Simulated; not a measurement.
# PbMnRh2, PBEsol +U with spin-orbit coupling: a self-consistent calculation at fixed positions

Program: an electronic-structure code (development build), plane waves with its own PAW datasets. The cell is strained, with displaced atoms. It was generated, and needn't be a real material.

## Input

Lengths are in Å, energies in eV and positions fractional. Keys for the starting density, mixing and convergence are left out.

```yaml
crystal:
  lattice:
    - [-0.077354, 3.169844, 3.127965]
    - [3.141394, -0.035878, 3.086489]
    - [3.153352, 3.140326, -0.047836]
  atoms:
    - { symbol: Pb, position: [0.495686, 0.465139, 0.502905] }
    - { symbol: Mn, position: [0.026485, 0.941606, 0.969995], spin: 4.5, spin_axis: [0.70853, 0.7056, -0.01075] }
    - { symbol: Rh, position: [0.29074, 0.263694, 0.264085], spin: 1, spin_axis: [0.70853, 0.7056, -0.01075] }
    - { symbol: Rh, position: [0.720464, 0.762127, 0.802631], spin: 1, spin_axis: [0.70853, 0.7056, -0.01075] }
kpoints:
  mp_grid: { grid: [5, 5, 5], shift: [0.5, 0.0, 0.0] }
magnetization:
  noncollinear: true
  spin_orbit: true
scf:
  occupations: { method: fermi_dirac }
hamiltonian:
  pseudopotentials: { kind: paw_fr }
  xc: pbesol
  hubbard:
    projectors: all-electron-ortho-atomic
    sites:
      - { species: Mn, l: d, u_eff: 2.04 }
      - { species: Rh, l: d, u_eff: 2.29 }
basis:
  ecutwfc: 420
```

## Result

- Free energy: -28337.8636 eV per cell, -7084.4659 eV per atom (its zero depends on the PAW datasets)
- Energy extrapolated to zero smearing: -28337.8390 eV per cell
- Valence electrons: 63
- k-points at the start of the run: 125
- Spin: spinor wavefunctions
- Total spin moment of the cell: about (3.6, 2.7, 1.5) μB

Electrons near each atom are the smooth valence density's integral over a sphere (radii in Å: Pb 1.40, Mn 1.40, Rh 1.40). The spheres may overlap, only waves up to 11 Å⁻¹ are summed, and the values aren't ionic charges. The spin moments are the program's own, under a smooth weight round each atom that overlaps its neighbours', so an atom can show some of a neighbour's spin and they needn't add up to the total.

| Atom | Electrons | Spin moment (x, y, z), μB |
|---|---|---|
| Pb 1 | 12.51 | 0.00, 0.00, 0.00 |
| Mn 2 | 14.40 | 2.95, 2.16, 1.20 |
| Rh 3 | 16.59 | 0.19, 0.14, 0.08 |
| Rh 4 | 16.53 | 0.22, 0.16, 0.09 |

Eigenvalues of the Hubbard occupation matrices (spin and orbital together):

- Mn 2 3d: 0.07 0.07 0.12 0.14 0.17 0.96 0.97 0.97 0.98 0.99
- Rh 3 4d: 0.78 0.79 0.86 0.87 0.88 0.89 0.89 0.90 0.91 0.92
- Rh 4 4d: 0.78 0.79 0.86 0.87 0.88 0.88 0.90 0.90 0.91 0.91

Long-wave Fourier components of the smooth valence density, as its integral over the cell times exp(-iG·r), in electrons:

| h k l | d, Å | Re | Im |
|---|---|---|---|
| 1 0 0 | 3.709 | -3.17 | -1.97 |
| 0 0 1 | 3.664 | 5.27 | 1.69 |
| 0 1 0 | 3.645 | 1.85 | 2.20 |
| 1 1 1 | 3.591 | 4.39 | 1.53 |
| 0 1 1 | 3.185 | -4.64 | 13.8 |
| 1 0 1 | 3.172 | -3.19 | 5.78 |
| 1 1 0 | 3.130 | -3.65 | 6.59 |
| 1 -1 0 | 2.271 | 28.0 | -4.57 |
| 1 0 -1 | 2.265 | 27.9 | -0.07 |
| 0 1 -1 | 2.231 | 28.5 | 4.66 |
| 2 1 1 | 2.225 | 26.8 | -2.13 |
| 1 1 2 | 2.225 | 25.3 | -2.40 |
| 1 2 1 | 2.201 | 24.5 | 1.70 |
| 1 -1 -1 | 1.942 | 5.55 | -3.06 |

This state isn't known to be the ground state.
